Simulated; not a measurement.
# Pr4Au2Ge6, PBE: a self-consistent calculation at fixed positions

Program: an electronic-structure code (development build), plane waves with its own PAW datasets. The cell is a known structure type with other elements put in, then strained and with its atoms displaced. It was generated, and needn't be a real material.

## Input

Lengths are in Å, energies in eV and positions fractional. Keys for the starting density, mixing and convergence are left out.

```yaml
crystal:
  lattice:
    - [-4.035552, 7.50583, 0.020482]
    - [4.175078, 0.092972, 4.380167]
    - [4.141255, 7.566861, 0.185646]
  atoms:
    - { symbol: Pr, position: [0.247364, 0.511391, 0.747272] }
    - { symbol: Pr, position: [0.751645, 0.532058, 0.224776] }
    - { symbol: Pr, position: [0.226627, 0.492622, 0.251949] }
    - { symbol: Pr, position: [0.723717, 0.455766, 0.791008] }
    - { symbol: Au, position: [0.686358, 0.006628, 0.65513] }
    - { symbol: Au, position: [0.314201, 0.976277, 0.331848] }
    - { symbol: Ge, position: [0.151553, 0.996527, 0.164397] }
    - { symbol: Ge, position: [0.862445, 0.03381, 0.806184] }
    - { symbol: Ge, position: [0.819427, 0.018928, 0.334944] }
    - { symbol: Ge, position: [0.192017, 0.050119, 0.651743] }
    - { symbol: Ge, position: [0.634099, 0.940424, 0.211574] }
    - { symbol: Ge, position: [0.343779, 0.038403, 0.806261] }
kpoints:
  mp_grid: { grid: [4, 4, 4], shift: [0.0, 0.0, 0.5] }
magnetization:
  spin_polarized: false
scf:
  occupations: { method: fermi_dirac }
  lower_state_search: "off"
hamiltonian:
  pseudopotentials: { kind: paw }
  xc: pbe
basis:
  ecutwfc: 420
```

## Result

- Free energy: -79811.7268 eV per cell, -6650.9772 eV per atom (its zero depends on the PAW datasets)
- Energy extrapolated to zero smearing: -79810.8250 eV per cell
- Valence electrons: 174
- k-points at the start of the run: 32
- Spin: not polarised

Electrons near each atom are the smooth valence density's integral over a sphere (radii in Å: Pr 1.40, Au 1.40, Ge 1.40). The spheres may overlap, only waves up to 11 Å⁻¹ are summed, and the values aren't ionic charges.

| Atom | Electrons |
|---|---|
| Pr 1 | 10.47 |
| Pr 2 | 10.47 |
| Pr 3 | 10.41 |
| Pr 4 | 10.39 |
| Au 5 | 18.15 |
| Au 6 | 18.07 |
| Ge 7 | 13.19 |
| Ge 8 | 13.25 |
| Ge 9 | 13.37 |
| Ge 10 | 13.28 |
| Ge 11 | 13.25 |
| Ge 12 | 13.21 |

Long-wave Fourier components of the smooth valence density, as its integral over the cell times exp(-iG·r), in electrons:

| h k l | d, Å | Re | Im |
|---|---|---|---|
| 1 0 1 | 7.534 | -2.04 | 0.50 |
| 0 1 1 | 5.666 | 1.38 | 0.73 |
| 1 -1 0 | 5.551 | -0.72 | 3.78 |
| 1 0 0 | 5.433 | -2.93 | -2.06 |
| 0 0 1 | 5.400 | -9.00 | -0.89 |
| 0 1 0 | 4.294 | 63.2 | -4.44 |
| 1 -1 -1 | 4.086 | 6.69 | -9.38 |
| 1 1 2 | 3.920 | 7.09 | 7.04 |
| 2 0 1 | 3.815 | 3.26 | -1.86 |
| 2 -1 1 | 3.807 | 11.1 | 1.50 |
| 1 0 2 | 3.781 | 3.41 | -2.05 |
| 1 1 1 | 3.776 | -5.47 | -0.27 |
| 2 0 2 | 3.767 | -9.08 | 0.98 |
| 1 -1 1 | 3.687 | 1.86 | -5.37 |

This state isn't known to be the ground state.
